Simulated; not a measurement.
# Tl2In3, r2SCAN: a self-consistent calculation at fixed positions

Program: an electronic-structure code (development build), plane waves with its own PAW datasets. The cell is a crystal's, with a point defect. It was generated, and needn't be a real material.

## Input

Lengths are in Å, energies in eV and positions fractional. Keys for the starting density, mixing and convergence are left out.

```yaml
crystal:
  lattice:
    - [-3.496364, -0.030151, 3.516772]
    - [3.380637, -0.060976, 3.401045]
    - [-0.030825, 7.171846, -0.091127]
  atoms:
    - { symbol: Tl, position: [0.034787, 0.023447, 0.003628] }
    - { symbol: Tl, position: [0.495228, 0.511117, 0.503747] }
    - { symbol: In, position: [0.496686, 0.997443, 0.757325] }
    - { symbol: In, position: [0.992901, 0.504803, 0.75349] }
    - { symbol: In, position: [0.485091, 0.999694, 0.247054] }
kpoints:
  mp_grid: { grid: [4, 4, 3], shift: [0.0, 0.0, 0.0] }
magnetization:
  spin_polarized: false
scf:
  occupations: { method: cold, width: 0.196 }
  lower_state_search: "off"
hamiltonian:
  pseudopotentials: { kind: paw }
  xc: r2scan
basis:
  ecutwfc: 500
```

## Result

- Free energy: -39751.4038 eV per cell, -7950.2808 eV per atom (its zero depends on the PAW datasets)
- Energy extrapolated to zero smearing: -39751.4048 eV per cell
- Valence electrons: 65
- k-points at the start of the run: 26
- Spin: not polarised

Electrons near each atom are the smooth valence density's integral over a sphere (radii in Å: Tl 1.40, In 1.40). The spheres may overlap, only waves up to 11 Å⁻¹ are summed, and the values aren't ionic charges.

| Atom | Electrons |
|---|---|
| Tl 1 | 11.37 |
| Tl 2 | 11.35 |
| In 3 | 11.40 |
| In 4 | 11.39 |
| In 5 | 11.35 |

Long-wave Fourier components of the smooth valence density, as its integral over the cell times exp(-iG·r), in electrons:

| h k l | d, Å | Re | Im |
|---|---|---|---|
| 0 0 1 | 7.170 | 1.00 | 11.6 |
| 1 0 0 | 4.959 | -10.4 | -3.20 |
| 0 1 0 | 4.794 | 10.0 | -0.28 |
| 1 0 -1 | 4.101 | 18.6 | -10.6 |
| 1 0 1 | 4.056 | 16.2 | 7.17 |
| 0 1 -1 | 4.032 | 18.6 | 7.78 |
| 0 1 1 | 3.941 | 17.4 | -11.5 |
| 0 0 2 | 3.585 | -9.53 | 0.11 |
| 1 1 0 | 3.457 | -9.93 | -4.39 |
| 1 -1 0 | 3.437 | -9.43 | -1.21 |
| 1 1 -1 | 3.146 | -0.75 | 5.52 |
| 1 -1 1 | 3.111 | -0.80 | -9.05 |
| 1 -1 -1 | 3.088 | -0.52 | 6.47 |
| 1 1 1 | 3.082 | -1.54 | -10.0 |

This state isn't known to be the ground state.
